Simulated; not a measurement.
# Ru4Er6, PBE: a self-consistent calculation at fixed positions

Program: an electronic-structure code (development build), plane waves with its own PAW datasets. The cell is a slab in vacuum. It was generated, and needn't be a real material.

## Input

Lengths are in Å, energies in eV and positions fractional. Keys for the starting density, mixing and convergence are left out.

```yaml
crystal:
  lattice:
    - [8.091763, 0.0, 0.0]
    - [4.415016, -7.834703, 0.0]
    - [0.0, 0.0, 15.555431]
  atoms:
    - { symbol: Ru, position: [0.942843, 0.06079, 0.041542] }
    - { symbol: Ru, position: [0.948575, 0.181589, 0.167302] }
    - { symbol: Ru, position: [0.332956, 0.36516, 0.034764] }
    - { symbol: Ru, position: [0.630447, 0.760479, 0.064036] }
    - { symbol: Er, position: [0.678979, 0.433544, 0.029244] }
    - { symbol: Er, position: [0.041498, 0.429279, 0.141223] }
    - { symbol: Er, position: [0.340546, 0.018992, 0.122283] }
    - { symbol: Er, position: [0.244014, 0.711142, 0.076127] }
    - { symbol: Er, position: [0.83812, 0.87663, 0.167797] }
    - { symbol: Er, position: [0.523346, 0.271428, 0.203269] }
kpoints:
  mp_grid: { grid: [3, 3, 1], shift: [0.0, 0.0, 0.0] }
magnetization:
  spin_polarized: false
scf:
  occupations: { method: fermi_dirac }
  lower_state_search: "off"
hamiltonian:
  pseudopotentials: { kind: paw }
  xc: pbe
basis:
  ecutwfc: 420
```

## Result

- Free energy: -96020.4533 eV per cell, -9602.0453 eV per atom (its zero depends on the PAW datasets)
- Energy extrapolated to zero smearing: -96018.6582 eV per cell
- Valence electrons: 196
- k-points at the start of the run: 5
- Spin: not polarised

Electrons near each atom are the smooth valence density's integral over a sphere (radii in Å: Ru 1.40, Er 1.40). The spheres may overlap, only waves up to 11 Å⁻¹ are summed, and the values aren't ionic charges.

| Atom | Electrons |
|---|---|
| Ru 1 | 15.11 |
| Ru 2 | 15.21 |
| Ru 3 | 14.92 |
| Ru 4 | 15.00 |
| Er 5 | 20.01 |
| Er 6 | 20.11 |
| Er 7 | 20.13 |
| Er 8 | 20.02 |
| Er 9 | 20.04 |
| Er 10 | 19.98 |

Long-wave Fourier components of the smooth valence density, as its integral over the cell times exp(-iG·r), in electrons:

| h k l | d, Å | Re | Im |
|---|---|---|---|
| 0 0 1 | 15.555 | 139 | -112 |
| 0 1 0 | 7.835 | 1.33 | -20.9 |
| 0 0 2 | 7.778 | 29.1 | -130 |
| 1 1 0 | 7.325 | 11.7 | 5.71 |
| 1 0 0 | 7.050 | 1.58 | 3.65 |
| 0 1 1 | 6.997 | -22.8 | -16.9 |
| 0 1 -1 | 6.997 | 11.6 | 5.27 |
| 1 1 1 | 6.627 | 25.3 | -2.59 |
| 1 1 -1 | 6.627 | 1.93 | -10.3 |
| 1 0 1 | 6.421 | 2.52 | -7.77 |
| 1 0 -1 | 6.421 | -2.96 | 4.88 |
| 0 1 2 | 5.520 | -24.0 | 5.71 |
| 0 1 -2 | 5.520 | -14.2 | 26.0 |
| 1 1 2 | 5.332 | 19.0 | -16.6 |

This state isn't known to be the ground state.
